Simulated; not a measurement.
# Au, r2SCAN: a self-consistent calculation at fixed positions

Program: an electronic-structure code (development build), plane waves with its own PAW datasets. The system is an isolated atom, molecule or cluster in a periodic box.

## Input

Lengths are in Å, energies in eV and positions fractional. Keys for the starting density, mixing and convergence are left out.

```yaml
crystal:
  lattice:
    - [11.560841, 0.0, 0.0]
    - [0.0, 11.500112, 0.0]
    - [0.0, 0.0, 11.731616]
  atoms:
    - { symbol: Au, position: [0.060379, 0.071708, 0.26894] }
kpoints:
  mp_grid: { grid: [1, 1, 1], shift: [0.0, 0.0, 0.0] }
magnetization:
  spin_polarized: false
scf:
  occupations: { method: fermi_dirac }
  lower_state_search: "off"
hamiltonian:
  pseudopotentials: { kind: paw }
  xc: r2scan
basis:
  ecutwfc: 500
```

## Result

- Free energy: -13159.8793 eV per cell, -13159.8793 eV per atom (its zero depends on the PAW datasets)
- Energy extrapolated to zero smearing: -13159.8100 eV per cell
- Valence electrons: 19
- k-points at the start of the run: 1
- Spin: not polarised

Electrons near each atom are the smooth valence density's integral over a sphere (radii in Å: Au 1.40). The spheres may overlap, only waves up to 11 Å⁻¹ are summed, and the values aren't ionic charges.

| Atom | Electrons |
|---|---|
| Au 1 | 17.58 |

Long-wave Fourier components of the smooth valence density, as its integral over the cell times exp(-iG·r), in electrons:

| h k l | d, Å | Re | Im |
|---|---|---|---|
| 0 0 1 | 11.732 | -2.18 | -18.2 |
| 1 0 0 | 11.561 | 17.0 | -6.79 |
| 0 1 0 | 11.500 | 16.5 | -7.97 |
| 1 0 1 | 8.235 | -8.47 | -15.6 |
| 1 0 -1 | 8.235 | 4.56 | 17.1 |
| 0 1 1 | 8.212 | -9.55 | -14.9 |
| 0 1 -1 | 8.212 | 5.76 | 16.7 |
| 1 1 0 | 8.153 | 11.9 | -13.0 |
| 1 -1 0 | 8.153 | 17.6 | 1.26 |
| 1 1 1 | 6.695 | -13.9 | -9.96 |
| 1 1 -1 | 6.695 | 11.2 | 13.0 |
| 1 -1 1 | 6.695 | -0.82 | -17.1 |
| 1 -1 -1 | 6.695 | -3.23 | 16.8 |
| 0 0 2 | 5.866 | -16.1 | 3.91 |

This state isn't known to be the ground state.
